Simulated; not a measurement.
# YP, r2SCAN: a self-consistent calculation at fixed positions

Program: an electronic-structure code (development build), plane waves with its own PAW datasets. The cell matches entry 1537922 of the Crystallography Open Database, at 1.004 times its volume per atom.

## Input

Lengths are in Å, energies in eV and positions fractional. Keys for the starting density, mixing and convergence are left out.

```yaml
crystal:
  lattice:
    - [0.0, 2.83452909, 2.83452909]
    - [2.83452909, 0.0, 2.83452909]
    - [2.83452909, 2.83452909, 0.0]
  atoms:
    - { symbol: "Y", position: [0.5, 0.5, 0.5] }
    - { symbol: P, position: [0.0, 0.0, 0.0] }
kpoints:
  mp_grid: { grid: [6, 6, 6], shift: [0.0, 0.0, 0.0] }
magnetization:
  spin_polarized: false
scf:
  occupations: { method: fermi_dirac }
  lower_state_search: "off"
hamiltonian:
  pseudopotentials: { kind: paw }
  xc: r2scan
basis:
  ecutwfc: 500
```

## Result

- Free energy: -4622.6541 eV per cell, -2311.3270 eV per atom (its zero depends on the PAW datasets)
- Energy extrapolated to zero smearing: -4622.6514 eV per cell
- Valence electrons: 16
- k-points at the start of the run: 16
- Spin: not polarised

Electrons near each atom are the smooth valence density's integral over a sphere (radii in Å: Y 1.40, P 1.39). The spheres may overlap, only waves up to 11 Å⁻¹ are summed, and the values aren't ionic charges.

| Atom | Electrons |
|---|---|
| Y 1 | 8.84 |
| P 2 | 4.68 |

Long-wave Fourier components of the smooth valence density, as the integral over the cell of the density times exp(-iG·r), in electrons:

| h k l | d, Å | Re | Im |
|---|---|---|---|
| 0 0 1 | 3.273 | -3.50 | 0.00 |
| 0 1 0 | 3.273 | -3.50 | 0.00 |
| 1 0 0 | 3.273 | -3.50 | 0.00 |
| 1 1 1 | 3.273 | -3.50 | 0.00 |
| 0 1 1 | 2.834 | 6.50 | 0.00 |
| 1 0 1 | 2.834 | 6.50 | 0.00 |
| 1 1 0 | 2.834 | 6.50 | 0.00 |
| 0 1 -1 | 2.004 | 3.13 | 0.00 |
| 1 0 -1 | 2.004 | 3.13 | 0.00 |
| 1 1 2 | 2.004 | 3.13 | 0.00 |
| 1 2 1 | 2.004 | 3.13 | 0.00 |
| 1 -1 0 | 2.004 | 3.13 | 0.00 |
| 2 1 1 | 2.004 | 3.13 | 0.00 |
| 0 1 2 | 1.709 | -2.08 | 0.00 |

This state isn't known to be the ground state.
